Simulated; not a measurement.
# CeB6, r2SCAN +U: a self-consistent calculation at fixed positions

Program: an electronic-structure code (development build), plane waves with its own PAW datasets. The cell matches entry 2104216 of the Crystallography Open Database, at 0.975 times its volume per atom.

## Input

Lengths are in Å, energies in eV and positions fractional. Keys for the starting density, mixing and convergence are left out.

```yaml
crystal:
  lattice:
    - [4.11366056, 0.0, 0.0]
    - [0.0, 4.11366056, 0.0]
    - [0.0, 0.0, 4.11366056]
  atoms:
    - { symbol: Ce, position: [0.5, 0.5, 0.5] }
    - { symbol: B, position: [0.0, 0.0, 0.3019] }
    - { symbol: B, position: [0.0, 0.0, 0.6981] }
    - { symbol: B, position: [0.3019, 0.0, 0.0] }
    - { symbol: B, position: [0.6981, 0.0, 0.0] }
    - { symbol: B, position: [0.0, 0.3019, 0.0] }
    - { symbol: B, position: [0.0, 0.6981, 0.0] }
kpoints:
  mp_grid: { grid: [5, 5, 5], shift: [0.5, 0.5, 0.5] }
magnetization:
  spin_polarized: true
scf:
  occupations: { method: fermi_dirac }
hamiltonian:
  pseudopotentials: { kind: paw }
  xc: r2scan
  hubbard:
    projectors: all-electron-ortho-atomic
    sites: [{ species: Ce, l: f, u_eff: 3.81 }]
basis:
  ecutwfc: 500
```

## Result

- Free energy: -7532.6536 eV per cell, -1076.0934 eV per atom (its zero depends on the PAW datasets)
- Energy extrapolated to zero smearing: -7532.6355 eV per cell
- Valence electrons: 30
- k-points at the start of the run: 63 (the crystal's symmetry wasn't imposed)
- Spin: collinear
- Total spin moment of the cell: about 1.1 μB

Electrons near each atom are the smooth valence density's integral over a sphere (radii in Å: Ce 1.40, B 1.15). The spheres may overlap, only waves up to 11 Å⁻¹ are summed, and the values aren't ionic charges. The spin moments are the program's own, from other spheres that don't overlap.

| Atom | Electrons | Spin moment, μB |
|---|---|---|
| Ce 1 | 9.27 | 1.01 |
| B 2 | 3.66 | 0.00 |
| B 3 | 3.66 | 0.00 |
| B 4 | 3.66 | 0.00 |
| B 5 | 3.66 | 0.00 |
| B 6 | 3.66 | 0.00 |
| B 7 | 3.66 | 0.00 |

Eigenvalues of the Hubbard occupation matrices (spin up; spin down):

- Ce 1 4f: 0.01 0.01 0.01 0.02 0.02 0.02 0.99; 0.01 0.01 0.01 0.01 0.01 0.01 0.02

Long-wave Fourier components of the smooth valence density, as its integral over the cell times exp(-iG·r), in electrons:

| h k l | d, Å | Re | Im |
|---|---|---|---|
| 0 0 1 | 4.114 | -0.06 | 0.00 |
| 0 1 0 | 4.114 | -0.06 | 0.00 |
| 1 0 0 | 4.114 | -0.06 | 0.00 |
| 0 1 1 | 2.909 | 5.25 | 0.00 |
| 0 1 -1 | 2.909 | 5.25 | 0.00 |
| 1 0 1 | 2.909 | 5.25 | 0.00 |
| 1 0 -1 | 2.909 | 5.25 | 0.00 |
| 1 1 0 | 2.909 | 5.25 | 0.00 |
| 1 -1 0 | 2.909 | 5.25 | 0.00 |
| 1 1 1 | 2.375 | -4.67 | 0.00 |
| 1 1 -1 | 2.375 | -4.64 | 0.00 |
| 1 -1 1 | 2.375 | -4.64 | 0.00 |
| 1 -1 -1 | 2.375 | -4.64 | 0.00 |
| 0 0 2 | 2.057 | 3.23 | 0.00 |

This state isn't known to be the ground state. An open f shell has many self-consistent states, and a run often ends in a higher one.
